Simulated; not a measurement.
# Ni16Si16, PBE: a self-consistent calculation at fixed positions

Program: an electronic-structure code (development build), plane waves with its own PAW datasets. The cell is strained, with displaced atoms. It was generated, and needn't be a real material.

## Input

Lengths are in Å, energies in eV and positions fractional. Keys for the starting density, mixing and convergence are left out.

```yaml
crystal:
  lattice:
    - [9.27961, 0.001954, -0.001301]
    - [0.001954, 9.279701, -0.000222]
    - [-0.000651, -0.000111, 4.636937]
  atoms:
    - { symbol: Ni, position: [0.100556, 0.05477, 0.134189] }
    - { symbol: Ni, position: [0.081331, 0.608379, 0.154118] }
    - { symbol: Ni, position: [0.597142, 0.078528, 0.15705] }
    - { symbol: Ni, position: [0.595911, 0.55188, 0.180087] }
    - { symbol: Ni, position: [0.181073, 0.421496, 0.624087] }
    - { symbol: Ni, position: [0.143233, 0.911139, 0.634958] }
    - { symbol: Ni, position: [0.686481, 0.430579, 0.63834] }
    - { symbol: Ni, position: [0.664787, 0.914211, 0.599674] }
    - { symbol: Ni, position: [0.32124, 0.234494, 0.867368] }
    - { symbol: Ni, position: [0.315644, 0.687863, 0.896097] }
    - { symbol: Ni, position: [0.825466, 0.177828, 0.896954] }
    - { symbol: Ni, position: [0.796627, 0.681399, 0.856001] }
    - { symbol: Ni, position: [0.406093, 0.309539, 0.388049] }
    - { symbol: Ni, position: [0.424723, 0.821467, 0.359848] }
    - { symbol: Ni, position: [0.937647, 0.325656, 0.36208] }
    - { symbol: Ni, position: [0.886976, 0.823427, 0.339341] }
    - { symbol: Si, position: [0.406403, 0.410827, 0.865163] }
    - { symbol: Si, position: [0.433769, 0.922055, 0.845011] }
    - { symbol: Si, position: [0.917311, 0.44254, 0.85044] }
    - { symbol: Si, position: [0.932416, 0.925795, 0.861696] }
    - { symbol: Si, position: [0.321759, 0.065089, 0.330185] }
    - { symbol: Si, position: [0.295023, 0.544209, 0.390675] }
    - { symbol: Si, position: [0.829156, 0.080302, 0.360956] }
    - { symbol: Si, position: [0.830504, 0.611123, 0.358913] }
    - { symbol: Si, position: [0.200921, 0.317669, 0.17012] }
    - { symbol: Si, position: [0.185223, 0.832587, 0.143418] }
    - { symbol: Si, position: [0.680307, 0.323855, 0.113516] }
    - { symbol: Si, position: [0.659243, 0.784639, 0.144077] }
    - { symbol: Si, position: [0.064614, 0.169535, 0.712404] }
    - { symbol: Si, position: [0.075665, 0.695079, 0.592018] }
    - { symbol: Si, position: [0.547953, 0.172659, 0.622548] }
    - { symbol: Si, position: [0.555426, 0.665949, 0.660193] }
kpoints:
  mp_grid: { grid: [2, 2, 4], shift: [0.5, 0.5, 0.5] }
magnetization:
  spin_polarized: false
scf:
  occupations: { method: fermi_dirac }
  lower_state_search: "off"
hamiltonian:
  pseudopotentials: { kind: paw }
  xc: pbe
basis:
  ecutwfc: 420
```

## Result

- Free energy: -103611.7514 eV per cell, -3237.8672 eV per atom (its zero depends on the PAW datasets)
- Energy extrapolated to zero smearing: -103611.5378 eV per cell
- Valence electrons: 352
- k-points at the start of the run: 8
- Spin: not polarised

Electrons near each atom are the smooth valence density's integral over a sphere (radii in Å: Ni 1.38, Si 1.40). The spheres may overlap, only waves up to 11 Å⁻¹ are summed, and the values aren't ionic charges.

| Atom | Electrons |
|---|---|
| Ni 1 | 18.16 |
| Ni 2 | 18.03 |
| Ni 3 | 17.84 |
| Ni 4 | 18.01 |
| Ni 5 | 18.33 |
| Ni 6 | 18.15 |
| Ni 7 | 17.81 |
| Ni 8 | 17.86 |
| Ni 9 | 18.69 |
| Ni 10 | 17.92 |
| Ni 11 | 18.01 |
| Ni 12 | 18.15 |
| Ni 13 | 18.36 |
| Ni 14 | 17.93 |
| Ni 15 | 17.67 |
| Ni 16 | 18.24 |
| Si 17 | 4.57 |
| Si 18 | 3.42 |
| Si 19 | 3.42 |
| Si 20 | 3.61 |
| Si 21 | 3.55 |
| Si 22 | 4.21 |
| Si 23 | 3.51 |
| Si 24 | 3.96 |
| Si 25 | 4.28 |
| Si 26 | 3.97 |
| Si 27 | 3.68 |
| Si 28 | 3.98 |
| Si 29 | 3.53 |
| Si 30 | 3.87 |
| Si 31 | 3.61 |
| Si 32 | 3.60 |

Long-wave Fourier components of the smooth valence density, as its integral over the cell times exp(-iG·r), in electrons:

| h k l | d, Å | Re | Im |
|---|---|---|---|
| 0 1 0 | 9.280 | -3.25 | 4.06 |
| 1 0 0 | 9.280 | 0.64 | 1.80 |
| 1 1 0 | 6.563 | -2.55 | 6.79 |
| 1 -1 0 | 6.560 | 11.2 | -0.82 |
| 0 2 0 | 4.640 | -18.1 | 14.7 |
| 2 0 0 | 4.640 | -22.8 | -9.84 |
| 0 0 1 | 4.637 | -4.83 | -12.6 |
| 1 2 0 | 4.151 | 11.9 | 8.26 |
| 2 1 0 | 4.151 | 21.1 | -7.42 |
| 1 -2 0 | 4.149 | -6.96 | 14.0 |
| 2 -1 0 | 4.149 | 0.80 | -4.34 |
| 1 0 -1 | 4.148 | 1.24 | -2.92 |
| 0 1 -1 | 4.148 | -2.39 | 5.94 |
| 0 1 1 | 4.148 | 7.56 | -8.20 |

This state isn't known to be the ground state.
